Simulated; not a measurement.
# CaF6Pd, r2SCAN with spin-orbit coupling: a self-consistent calculation at fixed positions

Program: an electronic-structure code (development build), plane waves with its own PAW datasets. The cell is strained, with displaced atoms. It was generated, and needn't be a real material.

## Input

Lengths are in Å, energies in eV and positions fractional. Keys for the starting density, mixing and convergence are left out.

```yaml
crystal:
  lattice:
    - [2.531455, 4.371239, 0.023613]
    - [-2.533551, 4.372449, 0.028684]
    - [-2.537605, 1.486176, 4.794607]
  atoms:
    - { symbol: Ca, position: [0.46954, 0.020196, 0.485872] }
    - { symbol: F, position: [0.238023, 0.840181, 0.786173] }
    - { symbol: F, position: [0.875896, 0.471652, 0.773896] }
    - { symbol: F, position: [0.6684, 0.130909, 0.777664] }
    - { symbol: F, position: [0.783901, 0.098833, 0.241523] }
    - { symbol: F, position: [0.129932, 0.474262, 0.256931] }
    - { symbol: F, position: [0.357141, 0.879249, 0.19878] }
    - { symbol: Pd, position: [0.029283, 0.990844, 0.012934], spin: 1, spin_axis: [-0.45116, 0.26423, 0.85243] }
kpoints:
  mp_grid: { grid: [4, 5, 4], shift: [0.0, 0.0, 0.0] }
magnetization:
  noncollinear: true
  spin_orbit: true
scf:
  occupations: { method: fermi_dirac }
hamiltonian:
  pseudopotentials: { kind: paw_fr }
  xc: r2scan
basis:
  ecutwfc: 500
```

## Result

- Free energy: -13657.7468 eV per cell, -1707.2183 eV per atom (its zero depends on the PAW datasets)
- Energy extrapolated to zero smearing: -13657.7467 eV per cell
- Valence electrons: 70
- k-points at the start of the run: 80
- Spin: spinor wavefunctions, with every site's spin moment under 0.01 μB

Electrons near each atom are the smooth valence density's integral over a sphere (radii in Å: Ca 1.40, F 0.96, Pd 1.40). The spheres may overlap, only waves up to 11 Å⁻¹ are summed, and the values aren't ionic charges.

| Atom | Electrons |
|---|---|
| Ca 1 | 9.19 |
| F 2 | 6.79 |
| F 3 | 6.75 |
| F 4 | 6.78 |
| F 5 | 6.78 |
| F 6 | 6.80 |
| F 7 | 6.98 |
| Pd 8 | 19.13 |

Long-wave Fourier components of the smooth valence density, as its integral over the cell times exp(-iG·r), in electrons:

| h k l | d, Å | Re | Im |
|---|---|---|---|
| 0 0 1 | 4.783 | 12.6 | -1.78 |
| 0 1 1 | 4.201 | 9.11 | -0.41 |
| 1 0 0 | 4.196 | 10.1 | -3.51 |
| 1 1 0 | 4.168 | 10.6 | -2.43 |
| 1 1 1 | 3.753 | 24.8 | -0.45 |
| 1 0 -1 | 3.732 | 24.8 | -1.34 |
| 0 1 0 | 3.728 | 24.1 | -0.86 |
| 0 1 2 | 2.787 | 14.3 | -1.59 |
| 1 0 1 | 2.781 | 8.70 | -2.10 |
| 1 1 -1 | 2.757 | 13.7 | -5.50 |
| 1 -1 -1 | 2.533 | -1.91 | 1.75 |
| 1 2 1 | 2.527 | 4.15 | -2.75 |
| 2 1 0 | 2.526 | 0.91 | -0.12 |
| 1 1 2 | 2.412 | -0.41 | -4.02 |

This state isn't known to be the ground state.
